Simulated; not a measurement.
# Br8Nb2, a composed functional: a self-consistent calculation at fixed positions

Program: an electronic-structure code (development build), plane waves with its own PAW datasets. The cell is a known structure type with other elements put in, at an estimated volume. It was generated, and needn't be a real material.

## Input

Lengths are in Å, energies in eV and positions fractional. Keys for the starting density, mixing and convergence are left out.

```yaml
crystal:
  lattice:
    - [0.0, 7.27813805, 0.0]
    - [4.18331318, -3.63906852, 4.71859669]
    - [4.49967718, 3.63906852, -4.71859669]
  atoms:
    - { symbol: Br, position: [0.66734, 0.19182, 0.85714] }
    - { symbol: Br, position: [0.33266, 0.80818, 0.14286] }
    - { symbol: Br, position: [0.26673, 0.7441, 0.69806] }
    - { symbol: Br, position: [0.22069, 0.2559, 0.30194] }
    - { symbol: Br, position: [0.73327, 0.2559, 0.30194] }
    - { symbol: Br, position: [0.77931, 0.7441, 0.69806] }
    - { symbol: Br, position: [0.2132, 0.24133, 0.81493] }
    - { symbol: Br, position: [0.7868, 0.75867, 0.18507] }
    - { symbol: Nb, position: [0.22198, 0.0, 0.0] }
    - { symbol: Nb, position: [0.77802, 0.0, 0.0] }
kpoints:
  mp_grid: { grid: [3, 3, 3], shift: [0.0, 0.0, 0.5] }
magnetization:
  spin_polarized: false
scf:
  occupations: { method: fermi_dirac }
  lower_state_search: "off"
hamiltonian:
  pseudopotentials: { kind: paw }
  xc: { exchange: { rpw86: 0.7, slater: 0.3 }, correlation: pbe }
basis:
  ecutwfc: 420
```

## Result

- Free energy: -31225.4893 eV per cell, -3122.5489 eV per atom (its zero depends on the PAW datasets)
- Energy extrapolated to zero smearing: -31225.4795 eV per cell
- Valence electrons: 82
- k-points at the start of the run: 10
- Spin: not polarised

Electrons near each atom are the smooth valence density's integral over a sphere (radii in Å: Br 1.40, Nb 1.40). The spheres may overlap, only waves up to 11 Å⁻¹ are summed, and the values aren't ionic charges.

| Atom | Electrons |
|---|---|
| Br 1 | 6.17 |
| Br 2 | 6.17 |
| Br 3 | 6.09 |
| Br 4 | 6.09 |
| Br 5 | 6.09 |
| Br 6 | 6.09 |
| Br 7 | 6.11 |
| Br 8 | 6.11 |
| Nb 9 | 11.36 |
| Nb 10 | 11.36 |

Long-wave Fourier components of the smooth valence density, as its integral over the cell times exp(-iG·r), in electrons:

| h k l | d, Å | Re | Im |
|---|---|---|---|
| 0 0 1 | 6.497 | 26.2 | 0.00 |
| 0 1 0 | 6.284 | 25.5 | 0.00 |
| 1 0 0 | 5.763 | 1.62 | 0.00 |
| 1 -1 1 | 5.763 | 1.62 | 0.00 |
| 1 0 1 | 5.577 | 3.37 | 0.00 |
| 1 -1 0 | 5.577 | 3.37 | 0.00 |
| 0 1 -1 | 4.719 | 24.2 | 0.00 |
| 0 1 1 | 4.339 | 18.0 | 0.00 |
| 1 -1 2 | 3.641 | -0.69 | 0.00 |
| 1 0 -1 | 3.641 | -0.69 | 0.00 |
| 2 -1 1 | 3.639 | -14.8 | 0.00 |
| 1 1 0 | 3.564 | 0.45 | 0.00 |
| 1 -2 1 | 3.564 | 0.45 | 0.00 |
| 1 0 2 | 3.501 | 0.90 | 0.00 |

This state isn't known to be the ground state.
